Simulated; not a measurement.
# Cl8C2, HSE06: a self-consistent calculation at fixed positions

Program: an electronic-structure code (development build), plane waves with its own PAW datasets. The cell is a known structure type with other elements put in, at an estimated volume. It was generated, and needn't be a real material.

## Input

Lengths are in Å, energies in eV and positions fractional. Keys for the starting density, mixing and convergence are left out.

```yaml
crystal:
  lattice:
    - [6.131573, 0.0, 0.0]
    - [0.0, 7.139846, 0.0]
    - [-1.993123, 0.0, 5.691461]
  atoms:
    - { symbol: Cl, position: [0.2263, 0.1076, 0.9978] }
    - { symbol: Cl, position: [0.7737, 0.1076, 0.5022] }
    - { symbol: Cl, position: [0.7737, 0.8924, 0.0022] }
    - { symbol: Cl, position: [0.2263, 0.8924, 0.4978] }
    - { symbol: C, position: [0.0, 0.1641, 0.25] }
    - { symbol: C, position: [0.0, 0.8359, 0.75] }
    - { symbol: Cl, position: [0.7448, 0.3629, 0.0205] }
    - { symbol: Cl, position: [0.2552, 0.3629, 0.4795] }
    - { symbol: Cl, position: [0.2552, 0.6371, 0.9795] }
    - { symbol: Cl, position: [0.7448, 0.6371, 0.5205] }
kpoints:
  mp_grid: { grid: [2, 2, 2], shift: [0, 0, 0] }
magnetization:
  spin_polarized: false
scf:
  occupations: { method: gaussian, width: 0.0966 }
hamiltonian:
  pseudopotentials: { kind: paw }
  xc: hse06
basis:
  ecutwfc: 420
```

## Result

The hybrid ran on the mesh above. Its free energy and density were then corrected to a 3×3×3 mesh, by adding the change that a PBE run showed between the two meshes.

- Free energy: -9128.6327 eV per cell, -912.8633 eV per atom (its zero depends on the PAW datasets)
- Valence electrons: 64
- k-points at the start of the run: 8
- Spin: not polarised

Electrons near each atom are the smooth valence density's integral over a sphere (radii in Å: Cl 1.28, C 1.06). The spheres may overlap, only waves up to 11 Å⁻¹ are summed, and the values aren't ionic charges.

| Atom | Electrons |
|---|---|
| Cl 1 | 5.95 |
| Cl 2 | 5.95 |
| Cl 3 | 5.95 |
| Cl 4 | 5.95 |
| C 5 | 2.86 |
| C 6 | 2.86 |
| Cl 7 | 5.97 |
| Cl 8 | 5.97 |
| Cl 9 | 5.97 |
| Cl 10 | 5.97 |

Long-wave Fourier components of the smooth valence density, as its integral over the cell times exp(-iG·r), in electrons:

| h k l | d, Å | Re | Im |
|---|---|---|---|
| 0 1 0 | 7.140 | 6.65 | 0.00 |
| 1 0 0 | 5.787 | 9.16 | 0.00 |
| 1 1 0 | 4.496 | 5.43 | 0.00 |
| 1 -1 0 | 4.496 | 5.43 | 0.00 |
| 0 1 1 | 4.450 | -6.44 | 0.00 |
| 0 1 -1 | 4.450 | 6.44 | 0.00 |
| 1 1 -1 | 4.073 | 6.91 | 0.00 |
| 1 -1 -1 | 4.073 | -6.91 | 0.00 |
| 0 2 0 | 3.570 | -1.32 | 0.00 |
| 1 1 1 | 3.156 | -1.23 | 0.00 |
| 1 -1 1 | 3.156 | 1.23 | 0.00 |
| 1 2 0 | 3.038 | -1.01 | 0.00 |
| 1 -2 0 | 3.038 | -1.01 | 0.00 |
| 0 2 1 | 3.024 | -1.49 | 0.00 |

This state isn't known to be the ground state.
